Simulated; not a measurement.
# Ti2Se2, r2SCAN: a self-consistent calculation at fixed positions

Program: an electronic-structure code (development build), plane waves with its own PAW datasets. The cell is a known structure type with other elements put in, at an estimated volume. It was generated, and needn't be a real material.

## Input

Lengths are in Å, energies in eV and positions fractional. Keys for the starting density, mixing and convergence are left out.

```yaml
crystal:
  lattice:
    - [5.5461548, 2.7730774, 2.7730774]
    - [2.7730774, 5.5461548, 2.7730774]
    - [2.7730774, 2.7730774, 5.5461548]
  atoms:
    - { symbol: Ti, position: [0.0, 0.0, 0.0], spin: 2.0 }
    - { symbol: Ti, position: [0.5, 0.5, 0.5], spin: 2.0 }
    - { symbol: Se, position: [0.25, 0.25, 0.25] }
    - { symbol: Se, position: [0.75, 0.75, 0.75] }
kpoints:
  mp_grid: { grid: [5, 5, 5], shift: [0.5, 0.5, 0.5] }
magnetization:
  spin_polarized: true
scf:
  occupations: { method: fermi_dirac, width: 0.0645 }
hamiltonian:
  pseudopotentials: { kind: paw }
  xc: r2scan
basis:
  ecutwfc: 500
```

## Result

- Free energy: -15969.2670 eV per cell, -3992.3168 eV per atom (its zero depends on the PAW datasets)
- Energy extrapolated to zero smearing: -15969.2577 eV per cell
- Valence electrons: 56
- k-points at the start of the run: 63 (the crystal's symmetry wasn't imposed)
- Spin: collinear
- Total spin moment of the cell: about 0.0 μB

Electrons near each atom are the smooth valence density's integral over a sphere (radii in Å: Ti 1.40, Se 1.40). The spheres may overlap, only waves up to 11 Å⁻¹ are summed, and the values aren't ionic charges. The spin moments are the program's own, from other spheres that don't overlap.

| Atom | Electrons | Spin moment, μB |
|---|---|---|
| Ti 1 | 10.60 | -1.52 |
| Ti 2 | 10.60 | 1.52 |
| Se 3 | 15.19 | 0.00 |
| Se 4 | 15.19 | 0.00 |

Long-wave Fourier components of the smooth valence density, as the integral over the cell of the density times exp(-iG·r), in electrons:

| h k l | d, Å | Re | Im |
|---|---|---|---|
| 2 2 2 | 3.202 | -7.42 | 0.00 |
| 0 1 1 | 3.202 | -7.48 | 0.00 |
| 1 0 1 | 3.202 | -7.48 | 0.00 |
| 1 1 0 | 3.202 | -7.48 | 0.00 |
| 1 1 2 | 2.773 | 34.4 | 0.00 |
| 1 2 1 | 2.773 | 34.4 | 0.00 |
| 2 1 1 | 2.773 | 34.4 | 0.00 |
| 2 3 3 | 1.961 | 25.0 | 0.00 |
| 0 1 -1 | 1.961 | 24.7 | 0.00 |
| 1 0 -1 | 1.961 | 24.7 | 0.00 |
| 1 -1 0 | 1.961 | 24.7 | 0.00 |
| 3 2 3 | 1.961 | 25.0 | 0.00 |
| 3 3 2 | 1.961 | 25.0 | 0.00 |
| 4 3 3 | 1.672 | -5.11 | 0.00 |

This state isn't known to be the ground state.
